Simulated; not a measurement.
# HS2Tl, a composed functional: a self-consistent calculation at fixed positions

Program: an electronic-structure code (development build), plane waves with its own PAW datasets. The cell is a known structure type with other elements put in, at an estimated volume, with no exact symmetry. It was generated, and needn't be a real material.

## Input

Lengths are in Å, energies in eV and positions fractional. Keys for the starting density, mixing and convergence are left out.

```yaml
crystal:
  lattice:
    - [1.83066843, 3.1409702, -0.01053723]
    - [-1.71901296, 3.07650562, 0.00256156]
    - [-1.78100804, 0.99530128, 6.76949179]
  atoms:
    - { symbol: H, position: [0.973495, 0.000906, 0.005055] }
    - { symbol: S, position: [0.257024, 0.492791, 0.809296] }
    - { symbol: S, position: [0.747198, 0.528111, 0.203522] }
    - { symbol: Tl, position: [0.482069, 0.003816, 0.505596] }
kpoints:
  mp_grid: { grid: [6, 6, 3], shift: [0.0, 0.5, 0.5] }
magnetization:
  spin_polarized: false
scf:
  occupations: { method: fermi_dirac }
  lower_state_search: "off"
hamiltonian:
  pseudopotentials: { kind: paw }
  xc: { exchange: b88, correlation: lyp }
basis:
  ecutwfc: 420
```

## Result

- Free energy: -13297.9623 eV per cell, -3324.4906 eV per atom (its zero depends on the PAW datasets)
- Energy extrapolated to zero smearing: -13297.9117 eV per cell
- Valence electrons: 26
- k-points at the start of the run: 54
- Spin: not polarised

Electrons near each atom are the smooth valence density's integral over a sphere (radii in Å: H 0.66, S 1.32, Tl 1.40). The spheres may overlap, only waves up to 11 Å⁻¹ are summed, and the values aren't ionic charges.

| Atom | Electrons |
|---|---|
| H 1 | 0.41 |
| S 2 | 5.01 |
| S 3 | 5.02 |
| Tl 4 | 11.20 |

Long-wave Fourier components of the smooth valence density, as its integral over the cell times exp(-iG·r), in electrons:

| h k l | d, Å | Re | Im |
|---|---|---|---|
| 0 0 1 | 6.764 | -6.94 | 0.23 |
| 0 0 2 | 3.382 | 3.32 | -0.18 |
| 1 0 0 | 3.090 | -6.66 | -0.70 |
| 1 1 0 | 3.072 | -6.90 | -0.50 |
| 0 1 1 | 3.003 | -7.47 | 0.51 |
| 1 0 -1 | 2.998 | 2.44 | 0.99 |
| 1 1 1 | 2.969 | 2.48 | 1.03 |
| 0 1 0 | 2.903 | 2.38 | 0.16 |
| 1 0 1 | 2.655 | 10.2 | 0.33 |
| 1 1 -1 | 2.652 | 10.1 | 0.69 |
| 0 1 2 | 2.610 | 9.62 | -1.07 |
| 1 0 -2 | 2.488 | -6.96 | -1.02 |
| 1 1 2 | 2.464 | -6.76 | 0.25 |
| 0 1 -1 | 2.424 | -6.18 | -0.01 |

This state isn't known to be the ground state.
